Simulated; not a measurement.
# Tl3Se3Ge, r2SCAN: a self-consistent calculation at fixed positions

Program: an electronic-structure code (development build), plane waves with its own PAW datasets. The cell is a known structure type with other elements put in, at an estimated volume. It was generated, and needn't be a real material.

## Input

Lengths are in Å, energies in eV and positions fractional. Keys for the starting density, mixing and convergence are left out.

```yaml
crystal:
  lattice:
    - [4.902806, 2.830633, 2.349244]
    - [-4.902806, 2.830633, 2.349244]
    - [0.0, -5.661276, 2.349244]
  atoms:
    - { symbol: Tl, position: [0.2052, 0.2052, 0.5896] }
    - { symbol: Tl, position: [0.5896, 0.2052, 0.2052] }
    - { symbol: Tl, position: [0.2052, 0.5896, 0.2052] }
    - { symbol: Se, position: [0.6532, 0.6532, 0.0376] }
    - { symbol: Se, position: [0.0376, 0.6532, 0.6532] }
    - { symbol: Se, position: [0.6532, 0.0376, 0.6532] }
    - { symbol: Ge, position: [0.745, 0.745, 0.745] }
kpoints:
  mp_grid: { grid: [4, 4, 4], shift: [0.0, 0.0, 0.0] }
magnetization:
  spin_polarized: false
scf:
  occupations: { method: fermi_dirac }
  lower_state_search: "off"
hamiltonian:
  pseudopotentials: { kind: paw }
  xc: r2scan
basis:
  ecutwfc: 500
```

## Result

- Free energy: -55114.3624 eV per cell, -7873.4803 eV per atom (its zero depends on the PAW datasets)
- Energy extrapolated to zero smearing: -55114.3183 eV per cell
- Valence electrons: 101
- k-points at the start of the run: 13
- Spin: not polarised

Electrons near each atom are the smooth valence density's integral over a sphere (radii in Å: Tl 1.40, Se 1.40, Ge 1.40). The spheres may overlap, only waves up to 11 Å⁻¹ are summed, and the values aren't ionic charges.

| Atom | Electrons |
|---|---|
| Tl 1 | 11.18 |
| Tl 2 | 11.18 |
| Tl 3 | 11.18 |
| Se 4 | 15.15 |
| Se 5 | 15.15 |
| Se 6 | 15.15 |
| Ge 7 | 13.46 |

Long-wave Fourier components of the smooth valence density, as its integral over the cell times exp(-iG·r), in electrons:

| h k l | d, Å | Re | Im |
|---|---|---|---|
| 0 0 1 | 5.423 | -5.76 | 17.5 |
| 0 1 0 | 5.423 | -5.76 | 17.5 |
| 1 0 0 | 5.423 | -5.76 | 17.5 |
| 0 1 -1 | 4.903 | 0.05 | 0.00 |
| 1 0 -1 | 4.903 | 0.05 | 0.00 |
| 1 -1 0 | 4.903 | 0.05 | 0.00 |
| 1 1 -1 | 3.637 | 11.4 | 8.98 |
| 1 -1 1 | 3.637 | 11.4 | 8.98 |
| 1 -1 -1 | 3.637 | 11.4 | -8.98 |
| 0 1 1 | 3.255 | -24.6 | 20.4 |
| 1 0 1 | 3.255 | -24.6 | 20.4 |
| 1 1 0 | 3.255 | -24.6 | 20.4 |
| 0 1 -2 | 2.921 | -5.75 | -3.16 |
| 0 2 -1 | 2.921 | -5.75 | 3.16 |

This state isn't known to be the ground state.
